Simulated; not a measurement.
# Nb4Ge4Sn, a composed functional: a self-consistent calculation at fixed positions

Program: an electronic-structure code (development build), plane waves with its own PAW datasets. The cell is a crystal's, with a point defect. It was generated, and needn't be a real material.

## Input

Lengths are in Å, energies in eV and positions fractional. Keys for the starting density, mixing and convergence are left out.

```yaml
crystal:
  lattice:
    - [7.107509, 0.267327, 0.12501]
    - [0.235149, 6.297969, -0.050516]
    - [0.062698, -0.028803, 3.556635]
  atoms:
    - { symbol: Nb, position: [0.192714, 0.003875, 0.24746] }
    - { symbol: Nb, position: [0.803293, 0.994755, 0.750791] }
    - { symbol: Nb, position: [0.707198, 0.483355, 0.755173] }
    - { symbol: Nb, position: [0.325277, 0.511385, 0.251745] }
    - { symbol: Ge, position: [0.559619, 0.195691, 0.256307] }
    - { symbol: Ge, position: [0.434598, 0.799866, 0.745094] }
    - { symbol: Ge, position: [0.055606, 0.314707, 0.750247] }
    - { symbol: Ge, position: [0.940183, 0.684924, 0.258443] }
    - { symbol: Sn, position: [0.906229, 0.239716, 0.233639] }
kpoints:
  mp_grid: { grid: [3, 3, 5], shift: [0.0, 0.0, 0.0] }
magnetization:
  spin_polarized: false
scf:
  occupations: { method: fermi_dirac, width: 0.0873 }
  lower_state_search: "off"
hamiltonian:
  pseudopotentials: { kind: paw }
  xc: { exchange: r2scan, correlation: pbesol }
basis:
  ecutwfc: 500
```

## Result

- Free energy: -41556.7834 eV per cell, -4617.4204 eV per atom (its zero depends on the PAW datasets)
- Energy extrapolated to zero smearing: -41556.7184 eV per cell
- Valence electrons: 122
- k-points at the start of the run: 23
- Spin: not polarised

Electrons near each atom are the smooth valence density's integral over a sphere (radii in Å: Nb 1.40, Ge 1.40, Sn 1.40). The spheres may overlap, only waves up to 11 Å⁻¹ are summed, and the values aren't ionic charges.

| Atom | Electrons |
|---|---|
| Nb 1 | 11.37 |
| Nb 2 | 11.58 |
| Nb 3 | 11.49 |
| Nb 4 | 11.21 |
| Ge 5 | 13.35 |
| Ge 6 | 13.19 |
| Ge 7 | 14.13 |
| Ge 8 | 13.14 |
| Sn 9 | 13.75 |

Long-wave Fourier components of the smooth valence density, as its integral over the cell times exp(-iG·r), in electrons:

| h k l | d, Å | Re | Im |
|---|---|---|---|
| 1 0 0 | 7.089 | 10.1 | 7.78 |
| 0 1 0 | 6.284 | -1.00 | -12.1 |
| 1 1 0 | 4.889 | 6.79 | -9.61 |
| 1 -1 0 | 4.536 | -9.47 | 8.52 |
| 0 0 1 | 3.555 | 0.00 | -9.04 |
| 2 0 0 | 3.545 | 10.6 | 11.6 |
| 1 0 1 | 3.224 | -6.71 | -5.14 |
| 2 1 0 | 3.192 | -20.7 | -5.87 |
| 0 2 0 | 3.142 | -9.88 | -1.01 |
| 1 0 -1 | 3.132 | 8.08 | 5.99 |
| 0 1 -1 | 3.118 | 8.06 | -0.51 |
| 0 1 1 | 3.070 | -7.88 | -2.10 |
| 2 -1 0 | 2.992 | 16.4 | 1.60 |
| 1 2 0 | 2.956 | 2.12 | -3.95 |

This state isn't known to be the ground state.
